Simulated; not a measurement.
# Ir4Hf2Sn4, a composed functional: a self-consistent calculation at fixed positions

Program: an electronic-structure code (development build), plane waves with its own PAW datasets. The cell is a known structure type with other elements put in, then strained and with its atoms displaced. It was generated, and needn't be a real material.

## Input

Lengths are in Å, energies in eV and positions fractional. Keys for the starting density, mixing and convergence are left out.

```yaml
crystal:
  lattice:
    - [4.467515, 0.026086, 0.048568]
    - [0.026086, 4.506178, -0.04065]
    - [0.108429, -0.090751, 9.98698]
  atoms:
    - { symbol: Ir, position: [0.026074, 0.507903, 0.62652] }
    - { symbol: Ir, position: [0.535385, 0.958874, 0.339203] }
    - { symbol: Hf, position: [0.973877, 0.485967, 0.238545] }
    - { symbol: Hf, position: [0.500514, 0.01975, 0.749548] }
    - { symbol: Sn, position: [0.977949, 0.988362, 0.492349] }
    - { symbol: Sn, position: [0.460971, 0.47352, 0.491522] }
    - { symbol: Ir, position: [0.959968, 0.004591, 0.995208] }
    - { symbol: Ir, position: [0.484843, 0.483537, 0.996532] }
    - { symbol: Sn, position: [0.042676, 0.474553, 0.89693] }
    - { symbol: Sn, position: [0.509572, 0.967315, 0.110094] }
kpoints:
  mp_grid: { grid: [4, 4, 2], shift: [0.0, 0.5, 0.0] }
magnetization:
  spin_polarized: false
scf:
  occupations: { method: cold, width: 0.1911 }
  lower_state_search: "off"
hamiltonian:
  pseudopotentials: { kind: paw }
  xc: { exchange: rpw86, correlation: lda }
basis:
  ecutwfc: 420
```

## Result

- Free energy: -104676.2748 eV per cell, -10467.6275 eV per atom (its zero depends on the PAW datasets)
- Energy extrapolated to zero smearing: -104676.2755 eV per cell
- Valence electrons: 176
- k-points at the start of the run: 16
- Spin: not polarised

Electrons near each atom are the smooth valence density's integral over a sphere (radii in Å: Ir 1.40, Hf 1.40, Sn 1.40). The spheres may overlap, only waves up to 11 Å⁻¹ are summed, and the values aren't ionic charges.

| Atom | Electrons |
|---|---|
| Ir 1 | 16.23 |
| Ir 2 | 16.33 |
| Hf 3 | 23.69 |
| Hf 4 | 23.65 |
| Sn 5 | 12.57 |
| Sn 6 | 12.65 |
| Ir 7 | 16.40 |
| Ir 8 | 16.44 |
| Sn 9 | 13.07 |
| Sn 10 | 13.16 |

Long-wave Fourier components of the smooth valence density, as its integral over the cell times exp(-iG·r), in electrons:

| h k l | d, Å | Re | Im |
|---|---|---|---|
| 0 0 1 | 9.984 | 8.45 | -3.04 |
| 0 0 2 | 4.992 | 5.15 | -1.18 |
| 0 1 0 | 4.505 | -0.43 | -2.69 |
| 1 0 0 | 4.466 | -0.62 | 3.06 |
| 0 1 -1 | 4.135 | -4.92 | -11.4 |
| 1 0 1 | 4.111 | 7.80 | -6.86 |
| 0 1 1 | 4.079 | 5.79 | 5.95 |
| 1 0 -1 | 4.044 | -10.2 | 9.96 |
| 0 1 -2 | 3.376 | -6.32 | -6.07 |
| 1 0 2 | 3.365 | 4.70 | -10.0 |
| 0 0 3 | 3.328 | 12.0 | 5.52 |
| 0 1 2 | 3.315 | -4.12 | 6.58 |
| 1 0 -2 | 3.293 | 6.26 | 2.12 |
| 1 1 0 | 3.191 | -36.1 | 9.18 |

This state isn't known to be the ground state.
